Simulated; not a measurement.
# YSe, LC-ωPBE: a self-consistent calculation at fixed positions

Program: an electronic-structure code (development build), plane waves with its own PAW datasets. The cell is a crystal's, with a point defect. It was generated, and needn't be a real material.

## Input

Lengths are in Å, energies in eV and positions fractional. Keys for the starting density, mixing and convergence are left out.

```yaml
crystal:
  lattice:
    - [-0.010479, 2.96988, 2.943708]
    - [2.893465, 0.017252, 2.915977]
    - [2.912979, 2.961663, -0.002262]
  atoms:
    - { symbol: "Y", position: [0.579857, 0.437516, 0.50118] }
    - { symbol: Se, position: [0.935883, 0.969354, 0.025842] }
kpoints:
  mp_grid: { grid: [3, 4, 3], shift: [0, 0, 0] }
magnetization:
  spin_polarized: false
scf:
  occupations: { method: fermi_dirac }
hamiltonian:
  pseudopotentials: { kind: paw }
  xc: lc_wpbe
basis:
  ecutwfc: 420
```

## Result

The hybrid ran on the mesh above. Its free energy and density were then corrected to a 5×5×5 mesh, by adding the change that a PBE run showed between the two meshes.

- Free energy: -9321.0395 eV per cell, -4660.5197 eV per atom (its zero depends on the PAW datasets)
- Valence electrons: 27
- k-points at the start of the run: 19
- Spin: not polarised

Electrons near each atom are the smooth valence density's integral over a sphere (radii in Å: Y 1.40, Se 1.40). The spheres may overlap, only waves up to 11 Å⁻¹ are summed, and the values aren't ionic charges.

| Atom | Electrons |
|---|---|
| Y 1 | 8.86 |
| Se 2 | 15.29 |

Long-wave Fourier components of the smooth valence density, as its integral over the cell times exp(-iG·r), in electrons:

| h k l | d, Å | Re | Im |
|---|---|---|---|
| 1 0 0 | 3.403 | 5.62 | 7.55 |
| 0 0 1 | 3.391 | 5.74 | -1.89 |
| 1 1 1 | 3.387 | 4.81 | 5.68 |
| 0 1 0 | 3.361 | 6.15 | -0.01 |
| 1 0 1 | 2.957 | 14.9 | 0.05 |
| 1 1 0 | 2.931 | 13.9 | 5.43 |
| 0 1 1 | 2.908 | 15.3 | 2.22 |
| 2 1 1 | 2.091 | 7.99 | 4.27 |
| 1 1 2 | 2.077 | 10.8 | 1.79 |
| 1 0 -1 | 2.075 | 9.52 | 2.89 |
| 0 1 -1 | 2.073 | 10.3 | 3.96 |
| 1 -1 0 | 2.070 | 9.78 | -0.68 |
| 1 2 1 | 2.054 | 9.33 | 5.49 |
| 2 0 1 | 1.783 | 4.24 | 6.01 |

This state isn't known to be the ground state.
